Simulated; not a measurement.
# Cu2F4, a composed functional: a self-consistent calculation at fixed positions

Program: an electronic-structure code (development build), plane waves with its own PAW datasets. The cell is a known structure type with other elements put in, at an estimated volume. It was generated, and needn't be a real material.

## Input

Lengths are in Å, energies in eV and positions fractional. Keys for the starting density, mixing and convergence are left out.

```yaml
crystal:
  lattice:
    - [4.70346268, 0.0, 0.0]
    - [0.0, 4.84667628, 0.0]
    - [0.0, 0.0, 3.16579146]
  atoms:
    - { symbol: Cu, position: [0.0, 0.0, 0.0] }
    - { symbol: Cu, position: [0.5, 0.5, 0.5] }
    - { symbol: F, position: [0.275, 0.325, 0.0] }
    - { symbol: F, position: [0.725, 0.675, 0.0] }
    - { symbol: F, position: [0.775, 0.175, 0.5] }
    - { symbol: F, position: [0.225, 0.825, 0.5] }
kpoints:
  mp_grid: { grid: [4, 4, 6], shift: [0.5, 0.0, 0.0] }
magnetization:
  spin_polarized: false
scf:
  occupations: { method: fermi_dirac, width: 0.0579 }
  lower_state_search: "off"
hamiltonian:
  pseudopotentials: { kind: paw }
  xc:
    exchange: { pbe: { weight: 1.0, kappa: 0.601, mu: 0.2416 } }
    correlation: pbe
basis:
  ecutwfc: 420
```

## Result

- Free energy: -16494.1708 eV per cell, -2749.0285 eV per atom (its zero depends on the PAW datasets)
- Energy extrapolated to zero smearing: -16494.1311 eV per cell
- Valence electrons: 66
- k-points at the start of the run: 24
- Spin: not polarised

Electrons near each atom are the smooth valence density's integral over a sphere (radii in Å: Cu 1.40, F 0.96). The spheres may overlap, only waves up to 11 Å⁻¹ are summed, and the values aren't ionic charges.

| Atom | Electrons |
|---|---|
| Cu 1 | 18.47 |
| Cu 2 | 18.47 |
| F 3 | 6.67 |
| F 4 | 6.67 |
| F 5 | 6.67 |
| F 6 | 6.67 |

Long-wave Fourier components of the smooth valence density, as its integral over the cell times exp(-iG·r), in electrons:

| h k l | d, Å | Re | Im |
|---|---|---|---|
| 1 1 0 | 3.375 | 31.7 | 0.00 |
| 1 -1 0 | 3.375 | 31.7 | 0.00 |
| 0 1 1 | 2.651 | 18.0 | 0.00 |
| 0 1 -1 | 2.651 | 18.0 | 0.00 |
| 1 0 1 | 2.626 | 23.9 | 0.00 |
| 1 0 -1 | 2.626 | 23.9 | 0.00 |
| 0 2 0 | 2.423 | 14.8 | 0.00 |
| 2 0 0 | 2.352 | 7.93 | 0.00 |
| 1 1 1 | 2.309 | -16.0 | 0.00 |
| 1 1 -1 | 2.309 | -16.0 | 0.00 |
| 1 -1 1 | 2.309 | 16.0 | 0.00 |
| 1 -1 -1 | 2.309 | 16.0 | 0.00 |
| 1 2 0 | 2.154 | 13.7 | 0.00 |
| 1 -2 0 | 2.154 | -13.7 | 0.00 |

This state isn't known to be the ground state.
